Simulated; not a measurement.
# Ge2YAu2, a composed functional: a self-consistent calculation at fixed positions

Program: an electronic-structure code (development build), plane waves with its own PAW datasets. The cell is a known structure type with other elements put in, then strained and with its atoms displaced. It was generated, and needn't be a real material.

## Input

Lengths are in Å, energies in eV and positions fractional. Keys for the starting density, mixing and convergence are left out.

```yaml
crystal:
  lattice:
    - [-0.074483, 4.351564, 0.002915]
    - [4.4486, -0.074483, 0.154544]
    - [2.008934, 2.135181, -4.996446]
  atoms:
    - { symbol: Ge, position: [0.329423, 0.350345, 0.238399] }
    - { symbol: Ge, position: [0.579074, 0.621248, 0.790303] }
    - { symbol: "Y", position: [0.987928, 0.96163, 0.048856] }
    - { symbol: Au, position: [0.78152, 0.207969, 0.504526] }
    - { symbol: Au, position: [0.266429, 0.673578, 0.492335] }
kpoints:
  mp_grid: { grid: [5, 4, 4], shift: [0.5, 0.5, 0.5] }
magnetization:
  spin_polarized: false
scf:
  occupations: { method: gaussian, width: 0.0398 }
  lower_state_search: "off"
hamiltonian:
  pseudopotentials: { kind: paw }
  xc: { exchange: { slater: 0.2, rpw86: 0.8 }, correlation: pbe }
basis:
  ecutwfc: 420
```

## Result

- Free energy: -38720.2350 eV per cell, -7744.0470 eV per atom (its zero depends on the PAW datasets)
- Energy extrapolated to zero smearing: -38720.2335 eV per cell
- Valence electrons: 77
- k-points at the start of the run: 40
- Spin: not polarised

Electrons near each atom are the smooth valence density's integral over a sphere (radii in Å: Ge 1.40, Y 1.40, Au 1.40). The spheres may overlap, only waves up to 11 Å⁻¹ are summed, and the values aren't ionic charges.

| Atom | Electrons |
|---|---|
| Ge 1 | 13.61 |
| Ge 2 | 13.22 |
| Y 3 | 8.80 |
| Au 4 | 18.07 |
| Au 5 | 18.05 |

Long-wave Fourier components of the smooth valence density, as its integral over the cell times exp(-iG·r), in electrons:

| h k l | d, Å | Re | Im |
|---|---|---|---|
| 0 0 1 | 5.066 | -20.1 | -3.13 |
| 0 1 0 | 4.174 | -10.9 | -0.77 |
| 1 0 0 | 4.001 | -6.93 | -4.14 |
| 1 0 1 | 3.993 | -13.5 | -4.79 |
| 0 1 1 | 3.965 | -8.20 | 1.07 |
| 1 -1 0 | 3.161 | 3.78 | 15.3 |
| 1 1 1 | 3.055 | 0.79 | 0.06 |
| 0 1 -1 | 2.783 | 17.0 | 5.17 |
| 1 -1 1 | 2.741 | 24.6 | -12.5 |
| 1 1 0 | 2.676 | 23.4 | 5.50 |
| 1 0 -1 | 2.672 | 13.7 | 5.55 |
| 1 0 2 | 2.664 | 14.3 | -1.82 |
| 1 -1 -1 | 2.626 | 25.8 | -8.63 |
| 0 1 2 | 2.602 | 7.25 | -3.62 |

This state isn't known to be the ground state.
